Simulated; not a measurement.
# Bi4MnS7Se, a composed functional: a self-consistent calculation at fixed positions

Program: an electronic-structure code (development build), plane waves with its own PAW datasets. The cell is a crystal's, with a point defect. It was generated, and needn't be a real material.

## Input

Lengths are in Å, energies in eV and positions fractional. Keys for the starting density, mixing and convergence are left out.

```yaml
crystal:
  lattice:
    - [0.050971, 4.086094, 0.012774]
    - [6.937575, -1.960133, -0.001652]
    - [3.240454, 0.001875, -11.610017]
  atoms:
    - { symbol: Bi, position: [0.104966, 0.244622, 0.067636] }
    - { symbol: Bi, position: [0.826475, 0.752695, 0.918222] }
    - { symbol: Bi, position: [0.313053, 0.643818, 0.341568] }
    - { symbol: Bi, position: [0.671627, 0.341711, 0.657858] }
    - { symbol: Mn, position: [0.996584, 0.011038, 0.508086] }
    - { symbol: S, position: [0.956238, 0.936591, 0.305568] }
    - { symbol: S, position: [0.01236, 0.04727, 0.707989] }
    - { symbol: S, position: [0.279856, 0.531879, 0.854717] }
    - { symbol: S, position: [0.731476, 0.485593, 0.139008] }
    - { symbol: S, position: [0.32043, 0.712122, 0.537881] }
    - { symbol: S, position: [0.68512, 0.305228, 0.446745] }
    - { symbol: S, position: [0.476321, 0.013942, 0.001385] }
    - { symbol: Se, position: [0.131291, 0.745036, 0.699307] }
kpoints:
  mp_grid: { grid: [5, 3, 2], shift: [0.0, 0.0, 0.5] }
magnetization:
  spin_polarized: false
scf:
  occupations: { method: fermi_dirac, width: 0.1063 }
  lower_state_search: "off"
hamiltonian:
  pseudopotentials: { kind: paw }
  xc: { exchange: { slater: 0.86, pbe: 0.14 }, correlation: lyp }
total_charge: -1
basis:
  ecutwfc: 420
```

## Result

- Free energy: -63320.5736 eV per cell, -4870.8134 eV per atom (its zero depends on the PAW datasets)
- Energy extrapolated to zero smearing: -63320.3481 eV per cell
- Valence electrons: 134
- k-points at the start of the run: 15
- Spin: not polarised

Electrons near each atom are the smooth valence density's integral over a sphere (radii in Å: Bi 1.40, Mn 1.40, S 1.32, Se 1.40). The spheres may overlap, only waves up to 11 Å⁻¹ are summed, and the values aren't ionic charges.

| Atom | Electrons |
|---|---|
| Bi 1 | 12.66 |
| Bi 2 | 12.73 |
| Bi 3 | 12.71 |
| Bi 4 | 12.72 |
| Mn 5 | 14.07 |
| S 6 | 5.13 |
| S 7 | 5.32 |
| S 8 | 5.36 |
| S 9 | 5.12 |
| S 10 | 5.41 |
| S 11 | 5.14 |
| S 12 | 5.15 |
| Se 13 | 15.37 |

Long-wave Fourier components of the smooth valence density, as its integral over the cell times exp(-iG·r), in electrons:

| h k l | d, Å | Re | Im |
|---|---|---|---|
| 0 0 1 | 11.612 | -11.1 | 16.2 |
| 0 1 0 | 6.706 | 0.69 | 13.7 |
| 0 1 1 | 6.628 | -14.6 | -2.93 |
| 0 0 2 | 5.806 | 9.38 | -7.32 |
| 0 1 -1 | 5.231 | 2.14 | -5.46 |
| 0 1 2 | 5.122 | -9.63 | -15.3 |
| 1 0 0 | 3.936 | 23.6 | -6.25 |
| 0 1 -2 | 3.902 | 36.7 | -10.7 |
| 1 -1 0 | 3.881 | 6.11 | -4.75 |
| 0 0 3 | 3.871 | 19.1 | -6.76 |
| 0 1 3 | 3.826 | -22.5 | 8.72 |
| 1 0 1 | 3.812 | -6.74 | 11.2 |
| 1 -1 -1 | 3.777 | -9.91 | 9.83 |
| 1 0 -1 | 3.648 | 1.58 | -2.80 |

This state isn't known to be the ground state.
